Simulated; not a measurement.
# Mo4S8Ga, r2SCAN: a self-consistent calculation at fixed positions

Program: an electronic-structure code (development build), plane waves with its own PAW datasets. The cell is strained, with displaced atoms. It was generated, and needn't be a real material.

## Input

Lengths are in Å, energies in eV and positions fractional. Keys for the starting density, mixing and convergence are left out.

```yaml
crystal:
  lattice:
    - [0.187468, 4.969877, 5.05112]
    - [4.948125, 0.139519, 5.099068]
    - [4.828729, 4.89843, 0.258915]
  atoms:
    - { symbol: Mo, position: [0.405536, 0.381727, 0.385047] }
    - { symbol: Mo, position: [0.815228, 0.381038, 0.40756] }
    - { symbol: Mo, position: [0.40304, 0.402481, 0.79771] }
    - { symbol: Mo, position: [0.383303, 0.800798, 0.401227] }
    - { symbol: S, position: [0.616881, 0.633844, 0.6263] }
    - { symbol: S, position: [0.119469, 0.639016, 0.597861] }
    - { symbol: S, position: [0.65155, 0.616585, 0.090422] }
    - { symbol: S, position: [0.618901, 0.085517, 0.634074] }
    - { symbol: S, position: [0.140336, 0.121612, 0.137144] }
    - { symbol: S, position: [0.607852, 0.127127, 0.15136] }
    - { symbol: S, position: [0.139229, 0.134985, 0.597849] }
    - { symbol: S, position: [0.153591, 0.616496, 0.106378] }
    - { symbol: Ga, position: [0.98065, 0.026763, 0.998438] }
kpoints:
  mp_grid: { grid: [3, 3, 4], shift: [0.5, 0.5, 0.5] }
magnetization:
  spin_polarized: false
scf:
  occupations: { method: fermi_dirac, width: 0.029 }
  lower_state_search: "off"
hamiltonian:
  pseudopotentials: { kind: paw }
  xc: r2scan
basis:
  ecutwfc: 500
```

## Result

- Free energy: -30917.4065 eV per cell, -2378.2620 eV per atom (its zero depends on the PAW datasets)
- Energy extrapolated to zero smearing: -30917.3942 eV per cell
- Valence electrons: 117
- k-points at the start of the run: 18
- Spin: not polarised

Electrons near each atom are the smooth valence density's integral over a sphere (radii in Å: Mo 1.40, S 1.32, Ga 1.40). The spheres may overlap, only waves up to 11 Å⁻¹ are summed, and the values aren't ionic charges.

| Atom | Electrons |
|---|---|
| Mo 1 | 13.01 |
| Mo 2 | 12.81 |
| Mo 3 | 12.94 |
| Mo 4 | 13.10 |
| S 5 | 5.73 |
| S 6 | 5.82 |
| S 7 | 5.51 |
| S 8 | 5.55 |
| S 9 | 5.49 |
| S 10 | 5.64 |
| S 11 | 5.54 |
| S 12 | 5.44 |
| Ga 13 | 12.61 |

Long-wave Fourier components of the smooth valence density, as the integral over the cell of the density times exp(-iG·r), in electrons:

| h k l | d, Å | Re | Im |
|---|---|---|---|
| 1 1 1 | 5.843 | -10.4 | 8.23 |
| 0 1 0 | 5.628 | -11.0 | -12.3 |
| 1 0 0 | 5.551 | -12.9 | -9.89 |
| 0 0 1 | 5.447 | -13.5 | -9.91 |
| 1 1 0 | 4.935 | 23.1 | -0.06 |
| 1 0 1 | 4.861 | 19.1 | 1.42 |
| 0 1 1 | 4.787 | 17.0 | -1.27 |
| 1 2 1 | 3.549 | 12.6 | -5.24 |
| 2 1 1 | 3.539 | 11.7 | 1.95 |
| 1 1 2 | 3.432 | 11.8 | -1.95 |
| 0 1 -1 | 3.392 | 13.0 | 0.47 |
| 1 -1 0 | 3.390 | 11.0 | 2.06 |
| 1 0 -1 | 3.333 | 12.9 | 2.54 |
| 2 2 1 | 3.057 | 14.6 | 13.9 |

This state isn't known to be the ground state.
